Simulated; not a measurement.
# Cs4F7BO2Te2, PBE: a self-consistent calculation at fixed positions

Program: an electronic-structure code (development build), plane waves with its own PAW datasets. The cell is a crystal's, with a point defect. It was generated, and needn't be a real material.

## Input

Lengths are in Å, energies in eV and positions fractional. Keys for the starting density, mixing and convergence are left out.

```yaml
crystal:
  lattice:
    - [6.849018, 0.010149, -0.007479]
    - [3.413413, -7.452873, -0.008097]
    - [0.008011, -0.004268, -7.347927]
  atoms:
    - { symbol: Cs, position: [0.568981, 0.868278, 0.75435] }
    - { symbol: Cs, position: [0.427782, 0.139293, 0.257229] }
    - { symbol: F, position: [0.122157, 0.218336, 0.940709] }
    - { symbol: F, position: [0.870185, 0.78924, 0.463888] }
    - { symbol: F, position: [0.332373, 0.787434, 0.04146] }
    - { symbol: F, position: [0.668297, 0.207084, 0.555732] }
    - { symbol: B, position: [0.866263, 0.784771, 0.042423] }
    - { symbol: F, position: [0.100889, 0.243265, 0.558956] }
    - { symbol: F, position: [0.667041, 0.221722, 0.942039] }
    - { symbol: F, position: [0.339004, 0.787402, 0.452813] }
    - { symbol: Cs, position: [0.243179, 0.510692, 0.749916] }
    - { symbol: Cs, position: [0.765831, 0.484507, 0.263389] }
    - { symbol: O, position: [0.768205, 0.465062, 0.740941] }
    - { symbol: O, position: [0.213853, 0.563782, 0.251366] }
    - { symbol: Te, position: [0.891028, 0.232096, 0.752075] }
    - { symbol: Te, position: [0.113952, 0.787309, 0.246123] }
kpoints:
  mp_grid: { grid: [3, 3, 3], shift: [0.0, 0.0, 0.0] }
magnetization:
  spin_polarized: false
scf:
  occupations: { method: fermi_dirac }
  lower_state_search: "off"
hamiltonian:
  pseudopotentials: { kind: paw }
  xc: pbe
basis:
  ecutwfc: 420
```

## Result

- Free energy: -43593.9173 eV per cell, -2724.6198 eV per atom (its zero depends on the PAW datasets)
- Energy extrapolated to zero smearing: -43593.7935 eV per cell
- Valence electrons: 132
- k-points at the start of the run: 14
- Spin: not polarised

Electrons near each atom are the smooth valence density's integral over a sphere (radii in Å: Cs 1.40, F 0.96, B 1.15, O 0.95, Te 1.40). The spheres may overlap, only waves up to 11 Å⁻¹ are summed, and the values aren't ionic charges.

| Atom | Electrons |
|---|---|
| Cs 1 | 6.71 |
| Cs 2 | 6.69 |
| F 3 | 6.70 |
| F 4 | 6.65 |
| F 5 | 6.67 |
| F 6 | 6.68 |
| B 7 | 2.28 |
| F 8 | 6.71 |
| F 9 | 6.69 |
| F 10 | 6.67 |
| Cs 11 | 6.68 |
| Cs 12 | 6.68 |
| O 13 | 5.78 |
| O 14 | 5.86 |
| Te 15 | 14.68 |
| Te 16 | 14.88 |

Long-wave Fourier components of the smooth valence density, as its integral over the cell times exp(-iG·r), in electrons:

| h k l | d, Å | Re | Im |
|---|---|---|---|
| 0 1 0 | 7.458 | -0.98 | -3.90 |
| 0 0 1 | 7.348 | -4.77 | 3.80 |
| 1 0 0 | 6.231 | 14.4 | -2.08 |
| 1 1 0 | 6.217 | 17.2 | -5.34 |
| 0 1 1 | 5.237 | 33.3 | -4.83 |
| 0 1 -1 | 5.231 | -33.0 | -1.97 |
| 1 0 1 | 4.756 | -25.7 | -3.58 |
| 1 1 1 | 4.752 | 23.1 | -5.57 |
| 1 0 -1 | 4.749 | 19.8 | -5.55 |
| 1 1 -1 | 4.740 | -16.7 | -1.17 |
| 1 -1 0 | 4.029 | -27.5 | 3.16 |
| 1 2 0 | 4.018 | -17.2 | 4.47 |
| 0 2 0 | 3.729 | -44.6 | 2.39 |
| 0 0 2 | 3.674 | -12.9 | 2.88 |

This state isn't known to be the ground state.
